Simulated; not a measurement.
# Sb2Fe2S4O4H, PBE: a self-consistent calculation at fixed positions

Program: an electronic-structure code (development build), plane waves with its own PAW datasets. The cell is a crystal's, with a point defect. It was generated, and needn't be a real material.

## Input

Lengths are in Å, energies in eV and positions fractional. Keys for the starting density, mixing and convergence are left out.

```yaml
crystal:
  lattice:
    - [0.040594, 5.463291, 0.03338]
    - [6.629035, -2.682901, -0.003798]
    - [1.463076, -0.025117, -5.775246]
  atoms:
    - { symbol: Sb, position: [0.167178, 0.000201, 0.76967] }
    - { symbol: Sb, position: [0.832668, 0.007193, 0.248401] }
    - { symbol: Fe, position: [0.507746, 0.487757, 0.012782] }
    - { symbol: Fe, position: [0.99189, 0.518585, 0.505953] }
    - { symbol: S, position: [0.756312, 0.400174, 0.804294] }
    - { symbol: S, position: [0.383576, 0.575703, 0.670968] }
    - { symbol: S, position: [0.23174, 0.629524, 0.178807] }
    - { symbol: S, position: [0.641073, 0.396297, 0.301909] }
    - { symbol: O, position: [0.186816, 0.191879, 0.047734] }
    - { symbol: O, position: [0.01304, 0.832481, 0.408594] }
    - { symbol: O, position: [0.804176, 0.831886, 0.972333] }
    - { symbol: O, position: [0.004061, 0.190201, 0.534989] }
    - { symbol: H, position: [0.685867, 0.912041, 0.681249] }
kpoints:
  mp_grid: { grid: [4, 3, 3], shift: [0.5, 0.0, 0.0] }
magnetization:
  spin_polarized: false
scf:
  occupations: { method: fermi_dirac }
  lower_state_search: "off"
hamiltonian:
  pseudopotentials: { kind: paw }
  xc: pbe
basis:
  ecutwfc: 420
```

## Result

- Free energy: -27816.6708 eV per cell, -2139.7439 eV per atom (its zero depends on the PAW datasets)
- Energy extrapolated to zero smearing: -27816.5508 eV per cell
- Valence electrons: 111
- k-points at the start of the run: 18
- Spin: not polarised

Electrons near each atom are the smooth valence density's integral over a sphere (radii in Å: Sb 1.40, Fe 1.40, S 1.32, O 0.95, H 0.66). The spheres may overlap, only waves up to 11 Å⁻¹ are summed, and the values aren't ionic charges.

| Atom | Electrons |
|---|---|
| Sb 1 | 12.86 |
| Sb 2 | 13.13 |
| Fe 3 | 16.39 |
| Fe 4 | 16.26 |
| S 5 | 5.45 |
| S 6 | 5.26 |
| S 7 | 5.21 |
| S 8 | 5.51 |
| O 9 | 5.56 |
| O 10 | 5.60 |
| O 11 | 5.55 |
| O 12 | 5.51 |
| H 13 | 0.41 |

Long-wave Fourier components of the smooth valence density, as its integral over the cell times exp(-iG·r), in electrons:

| h k l | d, Å | Re | Im |
|---|---|---|---|
| 0 1 0 | 6.448 | -8.83 | -0.29 |
| 0 0 1 | 5.778 | 1.81 | -2.67 |
| 1 0 0 | 5.061 | 20.8 | 2.06 |
| 1 -1 0 | 4.999 | 22.0 | -2.91 |
| 0 1 1 | 4.944 | 3.34 | -2.53 |
| 1 -1 -1 | 3.995 | 17.1 | -0.07 |
| 1 0 1 | 3.977 | -15.0 | -1.87 |
| 0 1 -1 | 3.861 | 0.59 | -0.87 |
| 1 0 -1 | 3.657 | -40.3 | 0.32 |
| 1 -1 1 | 3.597 | 40.0 | -1.78 |
| 1 1 0 | 3.407 | 16.8 | 0.84 |
| 1 -2 0 | 3.350 | 15.1 | 7.76 |
| 0 2 0 | 3.224 | 33.5 | 0.68 |
| 1 1 1 | 3.207 | 33.4 | -3.21 |

This state isn't known to be the ground state.
